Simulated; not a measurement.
# Na4HgSP, r2SCAN: a self-consistent calculation at fixed positions

Program: an electronic-structure code (development build), plane waves with its own PAW datasets. The cell is a crystal's, with a point defect. It was generated, and needn't be a real material.

## Input

Lengths are in Å, energies in eV and positions fractional. Keys for the starting density, mixing and convergence are left out.

```yaml
crystal:
  lattice:
    - [5.05194, 0.011897, 0.023188]
    - [-2.515667, 4.414163, -0.027623]
    - [0.032406, -2.978087, 8.493653]
  atoms:
    - { symbol: Na, position: [0.206593, 0.39772, 0.596072] }
    - { symbol: Na, position: [0.787517, 0.619907, 0.391068] }
    - { symbol: Hg, position: [0.987008, 0.900797, 0.986918] }
    - { symbol: S, position: [0.101091, 0.162003, 0.293198] }
    - { symbol: P, position: [0.913244, 0.828782, 0.698082] }
    - { symbol: Na, position: [0.435496, 0.776938, 0.169567] }
    - { symbol: Na, position: [0.633836, 0.207059, 0.803729] }
kpoints:
  mp_grid: { grid: [4, 4, 2], shift: [0.0, 0.5, 0.5] }
magnetization:
  spin_polarized: false
scf:
  occupations: { method: fermi_dirac }
  lower_state_search: "off"
hamiltonian:
  pseudopotentials: { kind: paw }
  xc: r2scan
basis:
  ecutwfc: 500
```

## Result

- Free energy: -21450.7951 eV per cell, -3064.3993 eV per atom (its zero depends on the PAW datasets)
- Energy extrapolated to zero smearing: -21450.7381 eV per cell
- Valence electrons: 67
- k-points at the start of the run: 16
- Spin: not polarised

Electrons near each atom are the smooth valence density's integral over a sphere (radii in Å: Na 1.40, Hg 1.40, S 1.32, P 1.39). The spheres may overlap, only waves up to 11 Å⁻¹ are summed, and the values aren't ionic charges.

| Atom | Electrons |
|---|---|
| Na 1 | 8.31 |
| Na 2 | 8.28 |
| Hg 3 | 18.61 |
| S 4 | 5.27 |
| P 5 | 4.37 |
| Na 6 | 8.19 |
| Na 7 | 8.26 |

Long-wave Fourier components of the smooth valence density, as its integral over the cell times exp(-iG·r), in electrons:

| h k l | d, Å | Re | Im |
|---|---|---|---|
| 0 0 1 | 8.482 | 9.04 | 0.67 |
| 0 1 -1 | 4.360 | 9.93 | 8.99 |
| 1 0 0 | 4.334 | 13.8 | 3.17 |
| 1 -1 0 | 4.305 | 15.7 | -4.75 |
| 0 0 2 | 4.241 | 3.62 | 1.41 |
| 0 1 0 | 4.166 | 7.95 | 9.05 |
| 1 -1 1 | 4.154 | 6.19 | -10.2 |
| 1 0 -1 | 4.149 | 8.78 | 0.23 |
| 0 1 -2 | 3.643 | 0.52 | 7.64 |
| 1 0 1 | 3.623 | 2.56 | 3.77 |
| 1 -1 -1 | 3.587 | -1.84 | -2.65 |
| 1 -1 2 | 3.338 | 34.4 | -4.08 |
| 0 1 1 | 3.325 | 32.3 | 9.90 |
| 1 0 -2 | 3.319 | 34.4 | -6.50 |

This state isn't known to be the ground state.
